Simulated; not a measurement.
# Au2Nd2Sb2, PBE: a self-consistent calculation at fixed positions

Program: an electronic-structure code (development build), plane waves with its own PAW datasets. The cell is a known structure type with other elements put in, then strained and with its atoms displaced. It was generated, and needn't be a real material.

## Input

Lengths are in Å, energies in eV and positions fractional. Keys for the starting density, mixing and convergence are left out.

```yaml
crystal:
  lattice:
    - [4.728393, 0.007416, 0.086826]
    - [-2.357774, 4.148789, -0.127249]
    - [0.144707, -0.16134, 7.809867]
  atoms:
    - { symbol: Au, position: [0.330407, 0.666742, 0.04275] }
    - { symbol: Au, position: [0.642088, 0.321745, 0.547917] }
    - { symbol: Nd, position: [0.993158, 0.001402, 0.255311] }
    - { symbol: Nd, position: [0.982238, 0.985164, 0.748252] }
    - { symbol: Sb, position: [0.332763, 0.667387, 0.468856] }
    - { symbol: Sb, position: [0.662598, 0.327826, 0.967118] }
kpoints:
  mp_grid: { grid: [5, 4, 3], shift: [0.0, 0.0, 0.0] }
magnetization:
  spin_polarized: false
scf:
  occupations: { method: fermi_dirac }
  lower_state_search: "off"
hamiltonian:
  pseudopotentials: { kind: paw }
  xc: pbe
basis:
  ecutwfc: 420
```

## Result

- Free energy: -53931.1134 eV per cell, -8988.5189 eV per atom (its zero depends on the PAW datasets)
- Energy extrapolated to zero smearing: -53930.4636 eV per cell
- Valence electrons: 96
- k-points at the start of the run: 31
- Spin: not polarised

Electrons near each atom are the smooth valence density's integral over a sphere (radii in Å: Au 1.40, Nd 1.40, Sb 1.40). The spheres may overlap, only waves up to 11 Å⁻¹ are summed, and the values aren't ionic charges.

| Atom | Electrons |
|---|---|
| Au 1 | 17.88 |
| Au 2 | 17.90 |
| Nd 3 | 11.53 |
| Nd 4 | 11.53 |
| Sb 5 | 13.21 |
| Sb 6 | 13.19 |

Long-wave Fourier components of the smooth valence density, as its integral over the cell times exp(-iG·r), in electrons:

| h k l | d, Å | Re | Im |
|---|---|---|---|
| 0 0 1 | 7.801 | -0.42 | 0.70 |
| 0 1 0 | 4.150 | -6.35 | 0.12 |
| 1 0 0 | 4.114 | -9.53 | -0.17 |
| 1 -1 0 | 4.099 | -7.01 | -0.04 |
| 0 0 2 | 3.901 | 26.2 | -6.49 |
| 0 1 -1 | 3.728 | -10.7 | 5.43 |
| 1 -1 1 | 3.710 | 9.07 | 5.73 |
| 1 0 1 | 3.657 | -9.22 | -5.19 |
| 1 0 -1 | 3.622 | 11.5 | -3.32 |
| 0 1 1 | 3.603 | 8.51 | 5.38 |
| 1 -1 -1 | 3.553 | -11.9 | 5.42 |
| 1 -1 2 | 2.903 | -30.3 | 2.11 |
| 0 1 -2 | 2.902 | -28.5 | -3.25 |
| 1 0 2 | 2.848 | -30.6 | 1.25 |

This state isn't known to be the ground state.
